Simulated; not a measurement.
# SnSb, r2SCAN: a self-consistent calculation at fixed positions

Program: an electronic-structure code (development build), plane waves with its own PAW datasets. The cell is strained, with displaced atoms. It was generated, and needn't be a real material.

## Input

Lengths are in Å, energies in eV and positions fractional. Keys for the starting density, mixing and convergence are left out.

```yaml
crystal:
  lattice:
    - [3.448632, -0.06486, -0.019256]
    - [-0.06486, 3.497927, -0.047284]
    - [-0.019256, -0.047284, 3.460561]
  atoms:
    - { symbol: Sn, position: [0.520761, 0.515607, 0.500657] }
    - { symbol: Sb, position: [0.017407, 0.941407, 0.99598] }
kpoints:
  mp_grid: { grid: [5, 5, 5], shift: [0.5, 0.0, 0.0] }
magnetization:
  spin_polarized: false
scf:
  occupations: { method: fermi_dirac }
  lower_state_search: "off"
hamiltonian:
  pseudopotentials: { kind: paw }
  xc: r2scan
basis:
  ecutwfc: 500
```

## Result

- Free energy: -12536.2246 eV per cell, -6268.1123 eV per atom (its zero depends on the PAW datasets)
- Energy extrapolated to zero smearing: -12536.2112 eV per cell
- Valence electrons: 29
- k-points at the start of the run: 63
- Spin: not polarised

Electrons near each atom are the smooth valence density's integral over a sphere (radii in Å: Sn 1.40, Sb 1.40). The spheres may overlap, only waves up to 11 Å⁻¹ are summed, and the values aren't ionic charges.

| Atom | Electrons |
|---|---|
| Sn 1 | 12.41 |
| Sb 2 | 13.29 |

Long-wave Fourier components of the smooth valence density, as the integral over the cell of the density times exp(-iG·r), in electrons:

| h k l | d, Å | Re | Im |
|---|---|---|---|
| 0 1 0 | 3.495 | 0.16 | 4.48 |
| 0 0 1 | 3.459 | 0.78 | 0.29 |
| 1 0 0 | 3.447 | 0.81 | 0.10 |
| 1 -1 0 | 2.502 | 13.5 | -3.67 |
| 0 1 -1 | 2.493 | 13.8 | 1.88 |
| 1 0 -1 | 2.456 | 13.9 | -1.83 |
| 1 0 1 | 2.427 | 13.8 | -1.50 |
| 0 1 1 | 2.426 | 13.3 | 2.12 |
| 1 1 0 | 2.409 | 13.3 | 0.36 |
| 1 -1 1 | 2.038 | 0.02 | -2.41 |
| 1 -1 -1 | 2.017 | -0.11 | -2.69 |
| 1 1 -1 | 2.003 | 0.59 | 2.51 |
| 1 1 1 | 1.952 | 0.53 | 2.73 |
| 0 2 0 | 1.748 | 7.74 | 2.43 |

This state isn't known to be the ground state.
